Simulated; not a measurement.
# Pb2Cl2F2, r2SCAN: a self-consistent calculation at fixed positions

Program: an electronic-structure code (development build), plane waves with its own PAW datasets. The cell is strained, with displaced atoms. It was generated, and needn't be a real material.

## Input

Lengths are in Å, energies in eV and positions fractional. Keys for the starting density, mixing and convergence are left out.

```yaml
crystal:
  lattice:
    - [4.072138, -0.044258, 0.011221]
    - [-0.044258, 4.115988, 0.001896]
    - [0.019781, 0.003343, 7.326852]
  atoms:
    - { symbol: Pb, position: [0.969271, 0.503689, 0.270684] }
    - { symbol: Pb, position: [0.455293, 0.883063, 0.769121] }
    - { symbol: Cl, position: [0.929719, 0.488844, 0.700332] }
    - { symbol: Cl, position: [0.556578, 0.988458, 0.382463] }
    - { symbol: F, position: [0.463801, 0.474087, 0.044001] }
    - { symbol: F, position: [0.053024, 0.900418, 0.053032] }
kpoints:
  mp_grid: { grid: [5, 5, 3], shift: [0.0, 0.5, 0.5] }
magnetization:
  spin_polarized: false
scf:
  occupations: { method: fermi_dirac }
  lower_state_search: "off"
hamiltonian:
  pseudopotentials: { kind: paw }
  xc: r2scan
basis:
  ecutwfc: 500
```

## Result

- Free energy: -27633.0666 eV per cell, -4605.5111 eV per atom (its zero depends on the PAW datasets)
- Energy extrapolated to zero smearing: -27633.0666 eV per cell
- Valence electrons: 56
- k-points at the start of the run: 38
- Spin: not polarised

Electrons near each atom are the smooth valence density's integral over a sphere (radii in Å: Pb 1.40, Cl 1.28, F 0.96). The spheres may overlap, only waves up to 11 Å⁻¹ are summed, and the values aren't ionic charges.

| Atom | Electrons |
|---|---|
| Pb 1 | 11.77 |
| Pb 2 | 11.79 |
| Cl 3 | 6.28 |
| Cl 4 | 6.27 |
| F 5 | 6.67 |
| F 6 | 6.69 |

Long-wave Fourier components of the smooth valence density, as the integral over the cell of the density times exp(-iG·r), in electrons:

| h k l | d, Å | Re | Im |
|---|---|---|---|
| 0 0 1 | 7.327 | 6.39 | -2.40 |
| 0 1 0 | 4.115 | -3.50 | 9.24 |
| 1 0 0 | 4.071 | -0.15 | -0.49 |
| 0 0 2 | 3.663 | -10.2 | -0.69 |
| 0 1 1 | 3.590 | -5.27 | 10.9 |
| 0 1 -1 | 3.587 | 3.15 | -5.11 |
| 1 0 1 | 3.567 | 1.65 | -15.9 |
| 1 0 -1 | 3.551 | -2.83 | 5.07 |
| 1 -1 0 | 2.926 | -11.4 | -2.33 |
| 1 1 0 | 2.864 | -6.75 | -4.31 |
| 0 1 2 | 2.738 | 3.39 | 1.55 |
| 0 1 -2 | 2.735 | 3.25 | -6.88 |
| 1 0 2 | 2.731 | -4.92 | -7.20 |
| 1 -1 1 | 2.720 | 7.32 | -6.56 |

This state isn't known to be the ground state.
